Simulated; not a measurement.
# Si2Er2Al, a composed functional: a self-consistent calculation at fixed positions

Program: an electronic-structure code (development build), plane waves with its own PAW datasets. The cell matches entry 1526750 of the Crystallography Open Database, at 1.032 times its volume per atom.

## Input

Lengths are in Å, energies in eV and positions fractional. Keys for the starting density, mixing and convergence are left out.

```yaml
crystal:
  lattice:
    - [-4.30993628, 2.88996666, 2.02686768]
    - [4.30993628, -2.88996666, 2.02686768]
    - [4.30993628, 2.88996666, -2.02686768]
  atoms:
    - { symbol: Si, position: [0.79, 0.5, 0.29] }
    - { symbol: Si, position: [0.21, 0.5, 0.71] }
    - { symbol: Er, position: [0.5, 0.21218, 0.71218] }
    - { symbol: Er, position: [0.5, 0.78782, 0.28782] }
    - { symbol: Al, position: [0.0, 0.0, 0.0] }
kpoints:
  mp_grid: { grid: [5, 5, 4], shift: [0.0, 0.5, 0.5] }
magnetization:
  spin_polarized: false
scf:
  occupations: { method: fermi_dirac }
  lower_state_search: "off"
hamiltonian:
  pseudopotentials: { kind: paw }
  xc: { exchange: { rpw86: 0.61, pbe: 0.39 }, correlation: lda }
basis:
  ecutwfc: 420
```

## Result

- Free energy: -26286.2500 eV per cell, -5257.2500 eV per atom (its zero depends on the PAW datasets)
- Energy extrapolated to zero smearing: -26285.7157 eV per cell
- Valence electrons: 55
- k-points at the start of the run: 50
- Spin: not polarised

Electrons near each atom are the smooth valence density's integral over a sphere (radii in Å: Si 1.40, Er 1.40, Al 1.40). The spheres may overlap, only waves up to 11 Å⁻¹ are summed, and the values aren't ionic charges.

| Atom | Electrons |
|---|---|
| Si 1 | 3.54 |
| Si 2 | 3.54 |
| Er 3 | 20.09 |
| Er 4 | 20.09 |
| Al 5 | 2.16 |

Long-wave Fourier components of the smooth valence density, as its integral over the cell times exp(-iG·r), in electrons:

| h k l | d, Å | Re | Im |
|---|---|---|---|
| 0 0 1 | 4.801 | -8.20 | 0.00 |
| 1 -1 0 | 4.801 | -8.20 | 0.00 |
| 1 -1 -1 | 4.310 | -25.3 | 0.00 |
| 0 1 0 | 3.668 | 5.08 | 0.00 |
| 1 0 -1 | 3.668 | 5.08 | 0.00 |
| 0 1 -1 | 3.319 | -29.4 | 0.00 |
| 1 0 0 | 3.319 | -29.4 | 0.00 |
| 1 -1 1 | 2.890 | 26.9 | 0.00 |
| 0 1 1 | 2.630 | 24.2 | 0.00 |
| 1 0 -2 | 2.630 | 24.3 | 0.00 |
| 1 -2 0 | 2.630 | 24.3 | 0.00 |
| 2 -1 -1 | 2.630 | 24.3 | 0.00 |
| 1 -1 -2 | 2.573 | 16.9 | 0.00 |
| 2 -2 -1 | 2.573 | 16.9 | 0.00 |

This state isn't known to be the ground state.
